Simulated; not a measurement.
# Pb4Sb4O20Cl4Ba4Cu2W2, PBE: a self-consistent calculation at fixed positions

Program: an electronic-structure code (development build), plane waves with its own PAW datasets. The cell is a stack of two films. It was generated, and needn't be a real material.

## Input

Lengths are in Å, energies in eV and positions fractional. Keys for the starting density, mixing and convergence are left out.

```yaml
crystal:
  lattice:
    - [5.502628, -0.003409, -0.012171]
    - [-0.003457, 5.586652, -0.000618]
    - [-0.048208, -0.002414, 21.784218]
  atoms:
    - { symbol: Pb, position: [0.824139, 0.073273, 0.174523] }
    - { symbol: Pb, position: [0.809041, 0.556122, 0.446301] }
    - { symbol: Pb, position: [0.331187, 0.081141, 0.030717] }
    - { symbol: Pb, position: [0.319217, 0.566288, 0.315107] }
    - { symbol: Sb, position: [0.811533, 0.567466, 0.061081] }
    - { symbol: Sb, position: [0.816058, 0.071301, 0.334512] }
    - { symbol: Sb, position: [0.325322, 0.551084, 0.148138] }
    - { symbol: Sb, position: [0.313174, 0.078176, 0.422984] }
    - { symbol: O, position: [0.054702, 0.800132, 0.105116] }
    - { symbol: O, position: [0.059658, 0.289157, 0.380338] }
    - { symbol: O, position: [0.551676, 0.343192, 0.101031] }
    - { symbol: O, position: [0.57459, 0.846392, 0.379379] }
    - { symbol: O, position: [0.058311, 0.343472, 0.098709] }
    - { symbol: O, position: [0.068329, 0.849132, 0.377263] }
    - { symbol: O, position: [0.561257, 0.786238, 0.103958] }
    - { symbol: O, position: [0.569432, 0.28684, 0.382851] }
    - { symbol: Cl, position: [0.803537, 0.563807, 0.245344] }
    - { symbol: Cl, position: [0.813428, 0.088633, 0.523765] }
    - { symbol: Cl, position: [0.31043, 0.070644, 0.240751] }
    - { symbol: Cl, position: [0.322971, 0.571489, 0.515038] }
    - { symbol: Ba, position: [0.898344, 0.231068, 0.717631] }
    - { symbol: Ba, position: [0.409909, 0.72585, 0.925824] }
    - { symbol: Ba, position: [0.382558, 0.742817, 0.723157] }
    - { symbol: Ba, position: [0.877933, 0.223441, 0.923239] }
    - { symbol: Cu, position: [0.890273, 0.734988, 0.623006] }
    - { symbol: Cu, position: [0.396826, 0.219577, 0.823928] }
    - { symbol: W, position: [0.393654, 0.238794, 0.628516] }
    - { symbol: W, position: [0.870663, 0.742564, 0.823238] }
    - { symbol: O, position: [0.119719, 0.002737, 0.6239] }
    - { symbol: O, position: [0.633009, 0.482774, 0.818586] }
    - { symbol: O, position: [0.145124, 0.50857, 0.620936] }
    - { symbol: O, position: [0.639623, 0.9867, 0.826004] }
    - { symbol: O, position: [0.631734, 0.46554, 0.625205] }
    - { symbol: O, position: [0.149803, 0.974637, 0.827908] }
    - { symbol: O, position: [0.598584, 0.964022, 0.62566] }
    - { symbol: O, position: [0.112972, 0.448401, 0.825697] }
    - { symbol: O, position: [0.386144, 0.233917, 0.714911] }
    - { symbol: O, position: [0.893246, 0.732188, 0.91081] }
    - { symbol: O, position: [0.89415, 0.7167, 0.739916] }
    - { symbol: O, position: [0.400877, 0.237624, 0.935802] }
kpoints:
  mp_grid: { grid: [3, 3, 1], shift: [0.0, 0.0, 0.0] }
magnetization:
  spin_polarized: false
scf:
  occupations: { method: methfessel_paxton, width: 0.0456 }
  lower_state_search: "off"
hamiltonian:
  pseudopotentials: { kind: paw }
  xc: pbe
basis:
  ecutwfc: 420
```

## Result

- Free energy: -147059.4714 eV per cell, -3676.4868 eV per atom (its zero depends on the PAW datasets)
- Energy extrapolated to zero smearing: -147059.4702 eV per cell
- Valence electrons: 370
- k-points at the start of the run: 5
- Spin: not polarised

Electrons near each atom are the smooth valence density's integral over a sphere (radii in Å: Pb 1.40, Sb 1.40, O 0.95, Cl 1.28, Ba 1.40, Cu 1.40, W 1.40). The spheres may overlap, only waves up to 11 Å⁻¹ are summed, and the values aren't ionic charges.

| Atom | Electrons |
|---|---|
| Pb 1 | 11.78 |
| Pb 2 | 11.79 |
| Pb 3 | 11.97 |
| Pb 4 | 11.81 |
| Sb 5 | 13.38 |
| Sb 6 | 13.29 |
| Sb 7 | 13.22 |
| Sb 8 | 13.25 |
| O 9 | 5.64 |
| O 10 | 5.73 |
| O 11 | 5.74 |
| O 12 | 5.68 |
| O 13 | 5.69 |
| O 14 | 5.69 |
| O 15 | 5.69 |
| O 16 | 5.73 |
| Cl 17 | 6.19 |
| Cl 18 | 6.15 |
| Cl 19 | 6.19 |
| Cl 20 | 6.15 |
| Ba 21 | 7.42 |
| Ba 22 | 7.41 |
| Ba 23 | 7.42 |
| Ba 24 | 7.41 |
| Cu 25 | 18.76 |
| Cu 26 | 19.12 |
| W 27 | 13.19 |
| W 28 | 13.49 |
| O 29 | 5.64 |
| O 30 | 5.70 |
| O 31 | 5.63 |
| O 32 | 5.78 |
| O 33 | 5.73 |
| O 34 | 5.69 |
| O 35 | 5.67 |
| O 36 | 5.63 |
| O 37 | 5.73 |
| O 38 | 5.74 |
| O 39 | 5.78 |
| O 40 | 5.58 |

Long-wave Fourier components of the smooth valence density, as its integral over the cell times exp(-iG·r), in electrons:

| h k l | d, Å | Re | Im |
|---|---|---|---|
| 0 0 1 | 21.784 | -0.35 | 23.9 |
| 0 0 2 | 10.892 | -22.7 | 2.92 |
| 0 0 3 | 7.261 | 2.72 | -31.7 |
| 0 1 0 | 5.587 | 0.36 | -5.87 |
| 1 0 0 | 5.503 | -4.58 | 3.15 |
| 0 0 4 | 5.446 | -87.3 | -25.3 |
| 0 1 -1 | 5.412 | -6.26 | -4.97 |
| 0 1 1 | 5.411 | -8.11 | -0.57 |
| 1 0 -1 | 5.341 | -9.02 | -3.61 |
| 1 0 1 | 5.329 | -8.20 | -7.12 |
| 0 1 -2 | 4.971 | -21.3 | -18.3 |
| 0 1 2 | 4.971 | 12.5 | 22.4 |
| 1 0 -2 | 4.920 | -4.62 | 9.05 |
| 1 0 2 | 4.903 | 5.06 | -6.79 |

This state isn't known to be the ground state.
